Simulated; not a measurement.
# PrSbBa2O6, LDA +U: a self-consistent calculation at fixed positions

Program: an electronic-structure code (development build), plane waves with its own PAW datasets. The cell is a known structure type with other elements put in, at an estimated volume. It was generated, and needn't be a real material.

## Input

Lengths are in Å, energies in eV and positions fractional. Keys for the starting density, mixing and convergence are left out.

```yaml
crystal:
  lattice:
    - [0.0, 4.32772523, 4.32772523]
    - [4.32772523, 0.0, 4.32772523]
    - [4.32772523, 4.32772523, 0.0]
  symmetry: { detect: false, time_reversal: true }
  atoms:
    - { symbol: Pr, position: [0.0, 0.0, 0.0], spin: 2.0 }
    - { symbol: Sb, position: [0.5, 0.5, 0.5] }
    - { symbol: Ba, position: [0.25, 0.25, 0.25] }
    - { symbol: Ba, position: [0.75, 0.75, 0.75] }
    - { symbol: O, position: [0.728757591, 0.271242409, 0.271242409] }
    - { symbol: O, position: [0.271242409, 0.728757591, 0.728757591] }
    - { symbol: O, position: [0.271242409, 0.728757591, 0.271242409] }
    - { symbol: O, position: [0.728757591, 0.271242409, 0.728757591] }
    - { symbol: O, position: [0.271242409, 0.271242409, 0.728757591] }
    - { symbol: O, position: [0.728757591, 0.728757591, 0.271242409] }
kpoints:
  mp_grid: { grid: [4, 4, 4], shift: [0.0, 0.0, 0.0] }
magnetization:
  spin_polarized: true
scf:
  occupations: { method: fermi_dirac }
hamiltonian:
  pseudopotentials: { kind: paw }
  xc: lda
  hubbard:
    projectors: all-electron-ortho-atomic
    sites: [{ species: Pr, l: f, u_eff: 2.72 }]
basis:
  ecutwfc: 420
```

## Result

- Free energy: -27989.2922 eV per cell, -2798.9292 eV per atom (its zero depends on the PAW datasets)
- Energy extrapolated to zero smearing: -27989.2922 eV per cell
- Valence electrons: 84
- k-points at the start of the run: 36
- Spin: collinear
- Total spin moment of the cell: about 2.0 μB

Electrons near each atom are the smooth valence density's integral over a sphere (radii in Å: Pr 1.40, Sb 1.40, Ba 1.40, O 0.95). The spheres may overlap, only waves up to 11 Å⁻¹ are summed, and the values aren't ionic charges. The spin moments are the program's own, from other spheres that don't overlap.

| Atom | Electrons | Spin moment, μB |
|---|---|---|
| Pr 1 | 10.54 | 1.88 |
| Sb 2 | 14.08 | 0.00 |
| Ba 3 | 7.32 | 0.00 |
| Ba 4 | 7.32 | 0.00 |
| O 5 | 5.67 | -0.01 |
| O 6 | 5.67 | -0.01 |
| O 7 | 5.67 | -0.01 |
| O 8 | 5.67 | -0.01 |
| O 9 | 5.67 | -0.01 |
| O 10 | 5.67 | -0.01 |

Eigenvalues of the Hubbard occupation matrices (spin up; spin down):

- Pr 1 4f: 0.02 0.02 0.03 0.04 0.04 0.99 1.00; 0.00 0.01 0.01 0.01 0.03 0.03 0.03

Long-wave Fourier components of the smooth valence density, as its integral over the cell times exp(-iG·r), in electrons:

| h k l | d, Å | Re | Im |
|---|---|---|---|
| 0 1 0 | 4.997 | -6.99 | 0.00 |
| 1 0 0 | 4.997 | -6.99 | 0.00 |
| 1 1 1 | 4.997 | -6.99 | 0.00 |
| 0 0 1 | 4.997 | -6.99 | 0.00 |
| 0 1 1 | 4.328 | 19.1 | 0.00 |
| 1 0 1 | 4.328 | 19.1 | 0.00 |
| 1 1 0 | 4.328 | 19.1 | 0.00 |
| 1 -1 0 | 3.060 | 13.2 | 0.00 |
| 1 2 1 | 3.060 | 13.1 | 0.00 |
| 2 1 1 | 3.060 | 13.2 | 0.00 |
| 0 1 -1 | 3.060 | 13.1 | 0.00 |
| 1 0 -1 | 3.060 | 13.2 | 0.00 |
| 1 1 2 | 3.060 | 13.2 | 0.00 |
| 0 2 1 | 2.610 | -2.20 | 0.00 |

This state isn't known to be the ground state. An open f shell has many self-consistent states, and a run often ends in a higher one.
